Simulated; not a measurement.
# K2Al2F8, revPBE: a self-consistent calculation at fixed positions

Program: an electronic-structure code (development build), plane waves with its own PAW datasets. The cell matches entry 1000125 of the Crystallography Open Database, at 1.038 times its volume per atom.

## Input

Lengths are in Å, energies in eV and positions fractional. Keys for the starting density, mixing and convergence are left out.

```yaml
crystal:
  lattice:
    - [5.10494745, 0.0, 0.0]
    - [0.0, 5.10494745, 0.0]
    - [0.0, 0.0, 6.23276585]
  atoms:
    - { symbol: K, position: [0.0, 0.5, 0.5] }
    - { symbol: K, position: [0.5, 0.0, 0.5] }
    - { symbol: Al, position: [0.0, 0.0, 0.0] }
    - { symbol: Al, position: [0.5, 0.5, 0.0] }
    - { symbol: F, position: [0.0, 0.0, 0.283] }
    - { symbol: F, position: [0.5, 0.5, 0.717] }
    - { symbol: F, position: [0.0, 0.0, 0.717] }
    - { symbol: F, position: [0.5, 0.5, 0.283] }
    - { symbol: F, position: [0.2984, 0.7984, 0.0] }
    - { symbol: F, position: [0.2016, 0.2984, 0.0] }
    - { symbol: F, position: [0.7016, 0.2016, 0.0] }
    - { symbol: F, position: [0.7984, 0.7016, 0.0] }
kpoints:
  mp_grid: { grid: [4, 4, 3], shift: [0.5, 0.5, 0.5] }
magnetization:
  spin_polarized: false
scf:
  occupations: { method: fermi_dirac, width: 0.0131 }
  lower_state_search: "off"
hamiltonian:
  pseudopotentials: { kind: paw }
  xc: revpbe
basis:
  ecutwfc: 420
```

## Result

- Free energy: -10657.3446 eV per cell, -888.1121 eV per atom (its zero depends on the PAW datasets)
- Energy extrapolated to zero smearing: -10657.3446 eV per cell
- Valence electrons: 80
- k-points at the start of the run: 6
- Spin: not polarised

Electrons near each atom are the smooth valence density's integral over a sphere (radii in Å: K 1.40, Al 1.40, F 0.96). The spheres may overlap, only waves up to 11 Å⁻¹ are summed, and the values aren't ionic charges.

| Atom | Electrons |
|---|---|
| K 1 | 7.81 |
| K 2 | 7.81 |
| Al 3 | 4.61 |
| Al 4 | 4.61 |
| F 5 | 6.78 |
| F 6 | 6.78 |
| F 7 | 6.78 |
| F 8 | 6.78 |
| F 9 | 6.83 |
| F 10 | 6.83 |
| F 11 | 6.83 |
| F 12 | 6.83 |

Long-wave Fourier components of the smooth valence density, as its integral over the cell times exp(-iG·r), in electrons:

| h k l | d, Å | Re | Im |
|---|---|---|---|
| 0 0 1 | 6.233 | 9.83 | 0.00 |
| 1 1 0 | 3.610 | 11.8 | 0.00 |
| 1 -1 0 | 3.610 | 11.8 | 0.00 |
| 1 1 1 | 3.124 | 4.68 | 0.00 |
| 1 1 -1 | 3.124 | 4.68 | 0.00 |
| 1 -1 1 | 3.124 | 4.68 | 0.00 |
| 1 -1 -1 | 3.124 | 4.68 | 0.00 |
| 0 0 2 | 3.116 | 13.0 | 0.00 |
| 0 2 0 | 2.553 | 12.5 | 0.00 |
| 2 0 0 | 2.553 | 12.5 | 0.00 |
| 0 2 1 | 2.362 | -27.0 | 0.00 |
| 0 2 -1 | 2.362 | -27.0 | 0.00 |
| 2 0 1 | 2.362 | -27.0 | 0.00 |
| 2 0 -1 | 2.362 | -27.0 | 0.00 |

This state isn't known to be the ground state.
